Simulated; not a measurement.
# KLaO2, PBE: a self-consistent calculation at fixed positions

Program: an electronic-structure code (development build), plane waves with its own PAW datasets. The cell matches entry 1534369 of the Crystallography Open Database, at 0.998 times its volume per atom.

## Input

Lengths are in Å, energies in eV and positions fractional. Keys for the starting density, mixing and convergence are left out.

```yaml
crystal:
  lattice:
    - [3.697299, 0.0, 0.0]
    - [-1.848649, 3.201961, 0.0]
    - [-1.848649, 1.06732, 6.232117]
  atoms:
    - { symbol: K, position: [0.0, 0.0, 0.0] }
    - { symbol: La, position: [0.5, 0.5, 0.5] }
    - { symbol: O, position: [0.24, 0.76, 0.72] }
    - { symbol: O, position: [0.76, 0.24, 0.28] }
kpoints:
  mp_grid: { grid: [6, 6, 3], shift: [0.0, 0.0, 0.0] }
magnetization:
  spin_polarized: false
scf:
  occupations: { method: tetrahedron }
  lower_state_search: "off"
hamiltonian:
  pseudopotentials: { kind: paw }
  xc: pbe
basis:
  ecutwfc: 420
```

## Result

- Free energy: -8928.0808 eV per cell, -2232.0202 eV per atom (its zero depends on the PAW datasets)
- Valence electrons: 32
- k-points at the start of the run: 34
- Spin: not polarised

Electrons near each atom are the smooth valence density's integral over a sphere (radii in Å: K 1.40, La 1.40, O 0.95). The spheres may overlap, only waves up to 11 Å⁻¹ are summed, and the values aren't ionic charges.

| Atom | Electrons |
|---|---|
| K 1 | 7.91 |
| La 2 | 8.23 |
| O 3 | 5.60 |
| O 4 | 5.60 |

Long-wave Fourier components of the smooth valence density, as its integral over the cell times exp(-iG·r), in electrons:

| h k l | d, Å | Re | Im |
|---|---|---|---|
| 0 0 1 | 6.232 | -2.90 | 0.00 |
| 1 0 0 | 3.156 | 1.53 | 0.00 |
| 0 1 0 | 3.156 | 1.53 | 0.00 |
| 1 -1 -1 | 3.156 | 1.53 | 0.00 |
| 0 0 2 | 3.116 | 0.85 | 0.00 |
| 0 1 1 | 3.029 | 0.07 | 0.00 |
| 1 0 -1 | 3.029 | 0.07 | 0.00 |
| 1 -1 0 | 3.029 | 0.07 | 0.00 |
| 1 0 1 | 2.642 | 15.8 | 0.00 |
| 0 1 -1 | 2.642 | 15.8 | 0.00 |
| 1 -1 -2 | 2.642 | 15.8 | 0.00 |
| 0 1 2 | 2.432 | 3.74 | 0.00 |
| 1 0 -2 | 2.432 | 3.74 | 0.00 |
| 1 -1 1 | 2.432 | 3.74 | 0.00 |

This state isn't known to be the ground state.
